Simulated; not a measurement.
# Se4Bi2Cd2I2, PBE: a self-consistent calculation at fixed positions

Program: an electronic-structure code (development build), plane waves with its own PAW datasets. The cell is a crystal's, with a point defect. It was generated, and needn't be a real material.

## Input

Lengths are in Å, energies in eV and positions fractional. Keys for the starting density, mixing and convergence are left out.

```yaml
crystal:
  lattice:
    - [-0.117548, 4.352366, 0.01213]
    - [6.74037, -2.367689, -0.113208]
    - [0.313052, -0.03388, -9.777484]
  atoms:
    - { symbol: Se, position: [0.29738, 0.556366, 0.300862] }
    - { symbol: Bi, position: [0.678247, 0.41656, 0.681464] }
    - { symbol: Cd, position: [0.021274, 0.017095, 0.487156] }
    - { symbol: Cd, position: [0.973595, 0.992333, 0.01132] }
    - { symbol: I, position: [0.407355, 0.689166, 0.896684] }
    - { symbol: I, position: [0.622784, 0.257658, 0.086661] }
    - { symbol: Bi, position: [0.024821, 0.837784, 0.264187] }
    - { symbol: Se, position: [0.114548, 0.153065, 0.747759] }
    - { symbol: Se, position: [0.38373, 0.716335, 0.579483] }
    - { symbol: Se, position: [0.662985, 0.308339, 0.415856] }
kpoints:
  mp_grid: { grid: [5, 3, 2], shift: [0.0, 0.0, 0.5] }
magnetization:
  spin_polarized: false
scf:
  occupations: { method: fermi_dirac }
  lower_state_search: "off"
hamiltonian:
  pseudopotentials: { kind: paw }
  xc: pbe
basis:
  ecutwfc: 420
```

## Result

- Free energy: -78204.9852 eV per cell, -7820.4985 eV per atom (its zero depends on the PAW datasets)
- Energy extrapolated to zero smearing: -78204.9533 eV per cell
- Valence electrons: 168
- k-points at the start of the run: 15
- Spin: not polarised

Electrons near each atom are the smooth valence density's integral over a sphere (radii in Å: Se 1.40, Bi 1.40, Cd 1.40, I 1.40). The spheres may overlap, only waves up to 11 Å⁻¹ are summed, and the values aren't ionic charges.

| Atom | Electrons |
|---|---|
| Se 1 | 14.76 |
| Bi 2 | 12.75 |
| Cd 3 | 18.73 |
| Cd 4 | 18.74 |
| I 5 | 15.06 |
| I 6 | 15.10 |
| Bi 7 | 12.92 |
| Se 8 | 15.05 |
| Se 9 | 14.78 |
| Se 10 | 14.92 |

Long-wave Fourier components of the smooth valence density, as its integral over the cell times exp(-iG·r), in electrons:

| h k l | d, Å | Re | Im |
|---|---|---|---|
| 0 0 1 | 9.771 | -12.2 | -2.32 |
| 0 1 0 | 6.667 | 11.9 | -3.95 |
| 0 1 1 | 5.634 | 13.2 | 1.01 |
| 0 1 -1 | 5.389 | 6.83 | 0.03 |
| 0 0 2 | 4.886 | 14.4 | 2.93 |
| 1 -1 0 | 4.202 | 21.7 | 1.24 |
| 1 0 0 | 4.067 | 7.28 | -8.19 |
| 0 1 2 | 4.034 | 19.2 | -6.07 |
| 1 -1 -1 | 3.888 | 16.6 | -5.70 |
| 0 1 -2 | 3.854 | 36.7 | 4.15 |
| 1 -1 1 | 3.833 | -10.2 | 13.4 |
| 1 0 1 | 3.769 | 5.35 | -0.81 |
| 1 0 -1 | 3.741 | -5.10 | 10.4 |
| 0 2 0 | 3.334 | -4.63 | -8.27 |

This state isn't known to be the ground state.
